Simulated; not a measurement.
# Sr2Fe2F6, PBEsol: a self-consistent calculation at fixed positions

Program: an electronic-structure code (development build), plane waves with its own PAW datasets. The cell is a known structure type with other elements put in, at an estimated volume. It was generated, and needn't be a real material.

## Input

Lengths are in Å, energies in eV and positions fractional. Keys for the starting density, mixing and convergence are left out.

```yaml
crystal:
  lattice:
    - [3.305421, 0.0, 0.0]
    - [1.65271, -5.377127, 0.0]
    - [0.0, 0.0, -7.857346]
  atoms:
    - { symbol: Sr, position: [0.7457, 0.5086, 0.75] }
    - { symbol: Sr, position: [0.2543, 0.4914, 0.25] }
    - { symbol: Fe, position: [0.0, 0.0, 0.0] }
    - { symbol: Fe, position: [0.0, 0.0, 0.5] }
    - { symbol: F, position: [0.0842, 0.8316, 0.75] }
    - { symbol: F, position: [0.9158, 0.1684, 0.25] }
    - { symbol: F, position: [0.6278, 0.7444, 0.0563] }
    - { symbol: F, position: [0.3722, 0.2556, 0.5563] }
    - { symbol: F, position: [0.3722, 0.2556, 0.9437] }
    - { symbol: F, position: [0.6278, 0.7444, 0.4437] }
kpoints:
  mp_grid: { grid: [6, 4, 3], shift: [0.0, 0.5, 0.5] }
magnetization:
  spin_polarized: false
scf:
  occupations: { method: fermi_dirac, width: 0.0183 }
  lower_state_search: "off"
hamiltonian:
  pseudopotentials: { kind: paw }
  xc: pbesol
basis:
  ecutwfc: 420
```

## Result

- Free energy: -20687.7533 eV per cell, -2068.7753 eV per atom (its zero depends on the PAW datasets)
- Energy extrapolated to zero smearing: -20687.7358 eV per cell
- Valence electrons: 94
- k-points at the start of the run: 24
- Spin: not polarised

Electrons near each atom are the smooth valence density's integral over a sphere (radii in Å: Sr 1.40, Fe 1.40, F 0.96). The spheres may overlap, only waves up to 11 Å⁻¹ are summed, and the values aren't ionic charges.

| Atom | Electrons |
|---|---|
| Sr 1 | 8.08 |
| Sr 2 | 8.08 |
| Fe 3 | 15.37 |
| Fe 4 | 15.37 |
| F 5 | 6.70 |
| F 6 | 6.70 |
| F 7 | 6.67 |
| F 8 | 6.67 |
| F 9 | 6.67 |
| F 10 | 6.67 |

Long-wave Fourier components of the smooth valence density, as its integral over the cell times exp(-iG·r), in electrons:

| h k l | d, Å | Re | Im |
|---|---|---|---|
| 0 1 0 | 5.377 | 19.1 | 0.00 |
| 0 1 1 | 4.438 | -2.93 | 0.00 |
| 0 1 -1 | 4.438 | 2.93 | 0.00 |
| 0 0 2 | 3.929 | 20.1 | 0.00 |
| 0 1 2 | 3.172 | 27.3 | 0.00 |
| 0 1 -2 | 3.172 | 27.3 | 0.00 |
| 1 0 0 | 3.159 | 17.5 | 0.00 |
| 1 1 0 | 3.159 | 17.5 | 0.00 |
| 1 0 1 | 2.931 | 1.78 | 0.00 |
| 1 0 -1 | 2.931 | -1.78 | 0.00 |
| 1 1 1 | 2.931 | -1.78 | 0.00 |
| 1 1 -1 | 2.931 | 1.78 | 0.00 |
| 0 2 0 | 2.689 | 3.63 | 0.00 |
| 0 2 1 | 2.544 | -8.04 | 0.00 |

This state isn't known to be the ground state.
